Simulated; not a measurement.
# Nd3GaCu, a composed functional: a self-consistent calculation at fixed positions

Program: an electronic-structure code (development build), plane waves with its own PAW datasets. The cell is a known structure type with other elements put in, then strained and with its atoms displaced. It was generated, and needn't be a real material.

## Input

Lengths are in Å, energies in eV and positions fractional. Keys for the starting density, mixing and convergence are left out.

```yaml
crystal:
  lattice:
    - [4.963752, 0.031871, -0.033288]
    - [0.031871, 5.174469, -0.017027]
    - [-0.033288, -0.017027, 4.988328]
  atoms:
    - { symbol: Nd, position: [0.004276, 0.496726, 0.511618] }
    - { symbol: Nd, position: [0.490547, 0.99699, 0.508158] }
    - { symbol: Nd, position: [0.491991, 0.491829, 0.999258] }
    - { symbol: Ga, position: [0.495695, 0.505483, 0.491246] }
    - { symbol: Cu, position: [0.008763, 0.995264, 0.004591] }
kpoints:
  mp_grid: { grid: [4, 4, 4], shift: [0.5, 0.0, 0.5] }
magnetization:
  spin_polarized: false
scf:
  occupations: { method: fermi_dirac, width: 0.0184 }
  lower_state_search: "off"
hamiltonian:
  pseudopotentials: { kind: paw }
  xc: { exchange: slater, correlation: lda }
basis:
  ecutwfc: 420
```

## Result

- Free energy: -31686.0539 eV per cell, -6337.2108 eV per atom (its zero depends on the PAW datasets)
- Energy extrapolated to zero smearing: -31686.0077 eV per cell
- Valence electrons: 74
- k-points at the start of the run: 32
- Spin: not polarised

Electrons near each atom are the smooth valence density's integral over a sphere (radii in Å: Nd 1.40, Ga 1.40, Cu 1.40). The spheres may overlap, only waves up to 11 Å⁻¹ are summed, and the values aren't ionic charges.

| Atom | Electrons |
|---|---|
| Nd 1 | 11.81 |
| Nd 2 | 11.69 |
| Nd 3 | 11.80 |
| Ga 4 | 13.23 |
| Cu 5 | 18.16 |

Long-wave Fourier components of the smooth valence density, as its integral over the cell times exp(-iG·r), in electrons:

| h k l | d, Å | Re | Im |
|---|---|---|---|
| 0 1 0 | 5.174 | -4.70 | 0.36 |
| 0 0 1 | 4.988 | -4.43 | 0.20 |
| 1 0 0 | 4.963 | -4.44 | -2.67 |
| 1 1 0 | 3.604 | 17.8 | -0.23 |
| 0 1 -1 | 3.603 | 17.8 | -0.17 |
| 0 1 1 | 3.579 | 17.8 | -0.38 |
| 1 -1 0 | 3.559 | 17.8 | -0.65 |
| 1 0 -1 | 3.542 | 17.8 | -0.53 |
| 1 0 1 | 3.495 | 17.8 | -0.07 |
| 1 1 -1 | 2.941 | 24.4 | 2.47 |
| 1 -1 -1 | 2.904 | 24.1 | -0.18 |
| 1 1 1 | 2.902 | 24.1 | -0.88 |
| 1 -1 1 | 2.890 | 24.0 | -3.47 |
| 0 2 0 | 2.587 | 37.6 | 1.19 |

This state isn't known to be the ground state.
